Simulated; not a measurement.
# Rh2Cu2, PBEsol with spin-orbit coupling: a self-consistent calculation at fixed positions

Program: an electronic-structure code (development build), plane waves with its own PAW datasets. The cell is a known structure type with other elements put in, then strained and with its atoms displaced. It was generated, and needn't be a real material.

## Input

Lengths are in Å, energies in eV and positions fractional. Keys for the starting density, mixing and convergence are left out.

```yaml
crystal:
  lattice:
    - [0.054688, 2.834144, 2.964658]
    - [2.901628, 0.078244, 2.941102]
    - [2.98328, 2.89224, -0.003408]
  atoms:
    - { symbol: Rh, position: [0.263257, 0.255999, 0.273474] }
    - { symbol: Rh, position: [0.736564, 0.752702, 0.760015] }
    - { symbol: Cu, position: [0.509386, 0.458631, 0.523487] }
    - { symbol: Cu, position: [0.975225, 0.020932, 0.017266] }
kpoints:
  mp_grid: { grid: [5, 6, 5], shift: [0.5, 0.5, 0.0] }
magnetization:
  noncollinear: true
  spin_orbit: true
scf:
  occupations: { method: fermi_dirac }
hamiltonian:
  pseudopotentials: { kind: paw_fr }
  xc: pbesol
basis:
  ecutwfc: 420
```

## Result

- Free energy: -25858.3154 eV per cell, -6464.5789 eV per atom (its zero depends on the PAW datasets)
- Energy extrapolated to zero smearing: -25858.2101 eV per cell
- Valence electrons: 72
- k-points at the start of the run: 75
- Spin: spinor wavefunctions, with every site's spin moment under 0.01 μB

Electrons near each atom are the smooth valence density's integral over a sphere (radii in Å: Rh 1.40, Cu 1.40). The spheres may overlap, only waves up to 11 Å⁻¹ are summed, and the values aren't ionic charges.

| Atom | Electrons |
|---|---|
| Rh 1 | 16.53 |
| Rh 2 | 16.56 |
| Cu 3 | 19.19 |
| Cu 4 | 19.17 |

Long-wave Fourier components of the smooth valence density, as its integral over the cell times exp(-iG·r), in electrons:

| h k l | d, Å | Re | Im |
|---|---|---|---|
| 0 0 1 | 3.400 | -0.91 | 0.70 |
| 1 1 1 | 3.396 | 3.15 | -2.53 |
| 1 0 0 | 3.307 | -2.10 | 3.25 |
| 0 1 0 | 3.272 | 0.14 | -5.85 |
| 1 1 0 | 2.954 | 7.60 | 3.81 |
| 0 1 1 | 2.913 | 7.58 | 0.95 |
| 1 0 1 | 2.822 | 7.97 | -0.13 |
| 1 0 -1 | 2.084 | 36.9 | 5.57 |
| 1 1 2 | 2.076 | 36.5 | -6.57 |
| 1 2 1 | 2.064 | 35.9 | -1.09 |
| 2 1 1 | 2.048 | 36.3 | -1.00 |
| 0 1 -1 | 2.033 | 35.6 | 5.34 |
| 1 -1 0 | 1.980 | 34.5 | 0.02 |
| 0 1 2 | 1.781 | 0.40 | -3.40 |

This state isn't known to be the ground state.
